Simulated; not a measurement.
# Mo4S8Ga, revPBE: a self-consistent calculation at fixed positions

Program: an electronic-structure code (development build), plane waves with its own PAW datasets. The cell is strained, with displaced atoms. It was generated, and needn't be a real material.

## Input

Lengths are in Å, energies in eV and positions fractional. Keys for the starting density, mixing and convergence are left out.

```yaml
crystal:
  lattice:
    - [-0.159083, 4.911308, 5.039991]
    - [4.848534, -0.038678, 4.919586]
    - [4.881527, 4.823897, -0.071672]
  atoms:
    - { symbol: Mo, position: [0.434484, 0.369074, 0.41112] }
    - { symbol: Mo, position: [0.815855, 0.388899, 0.38151] }
    - { symbol: Mo, position: [0.414336, 0.433654, 0.786756] }
    - { symbol: Mo, position: [0.400293, 0.804835, 0.392224] }
    - { symbol: S, position: [0.59894, 0.646692, 0.635272] }
    - { symbol: S, position: [0.093788, 0.638665, 0.677808] }
    - { symbol: S, position: [0.634042, 0.605708, 0.128384] }
    - { symbol: S, position: [0.640902, 0.098212, 0.607063] }
    - { symbol: S, position: [0.124813, 0.116502, 0.15181] }
    - { symbol: S, position: [0.571303, 0.146436, 0.157803] }
    - { symbol: S, position: [0.1039, 0.113144, 0.628315] }
    - { symbol: S, position: [0.113498, 0.600567, 0.150735] }
    - { symbol: Ga, position: [0.998926, 0.001122, 0.026154] }
kpoints:
  mp_grid: { grid: [3, 3, 3], shift: [0.5, 0.5, 0.0] }
magnetization:
  spin_polarized: false
scf:
  occupations: { method: fermi_dirac }
  lower_state_search: "off"
hamiltonian:
  pseudopotentials: { kind: paw }
  xc: revpbe
basis:
  ecutwfc: 420
```

## Result

- Free energy: -30872.2737 eV per cell, -2374.7903 eV per atom (its zero depends on the PAW datasets)
- Energy extrapolated to zero smearing: -30872.1733 eV per cell
- Valence electrons: 117
- k-points at the start of the run: 14
- Spin: not polarised

Electrons near each atom are the smooth valence density's integral over a sphere (radii in Å: Mo 1.40, S 1.32, Ga 1.40). The spheres may overlap, only waves up to 11 Å⁻¹ are summed, and the values aren't ionic charges.

| Atom | Electrons |
|---|---|
| Mo 1 | 13.23 |
| Mo 2 | 13.05 |
| Mo 3 | 13.20 |
| Mo 4 | 13.00 |
| S 5 | 6.01 |
| S 6 | 5.42 |
| S 7 | 5.90 |
| S 8 | 5.82 |
| S 9 | 5.57 |
| S 10 | 5.41 |
| S 11 | 5.35 |
| S 12 | 5.36 |
| Ga 13 | 12.46 |

Long-wave Fourier components of the smooth valence density, as the integral over the cell of the density times exp(-iG·r), in electrons:

| h k l | d, Å | Re | Im |
|---|---|---|---|
| 1 0 0 | 5.854 | -13.7 | -6.68 |
| 0 0 1 | 5.716 | -14.4 | -12.8 |
| 0 1 0 | 5.670 | -11.7 | -9.40 |
| 1 1 1 | 5.609 | -14.3 | 9.23 |
| 1 1 0 | 5.013 | 26.3 | -1.91 |
| 0 1 1 | 4.941 | 13.6 | -0.77 |
| 1 0 1 | 4.886 | 26.1 | -2.88 |
| 1 0 -1 | 3.588 | 13.8 | 0.30 |
| 1 -1 0 | 3.519 | 11.9 | -2.14 |
| 2 1 1 | 3.515 | 14.6 | -1.43 |
| 0 1 -1 | 3.483 | 14.2 | 5.39 |
| 1 2 1 | 3.453 | 11.4 | -5.70 |
| 1 1 2 | 3.431 | 12.0 | 0.15 |
| 2 1 0 | 3.059 | 10.8 | -11.8 |

This state isn't known to be the ground state.
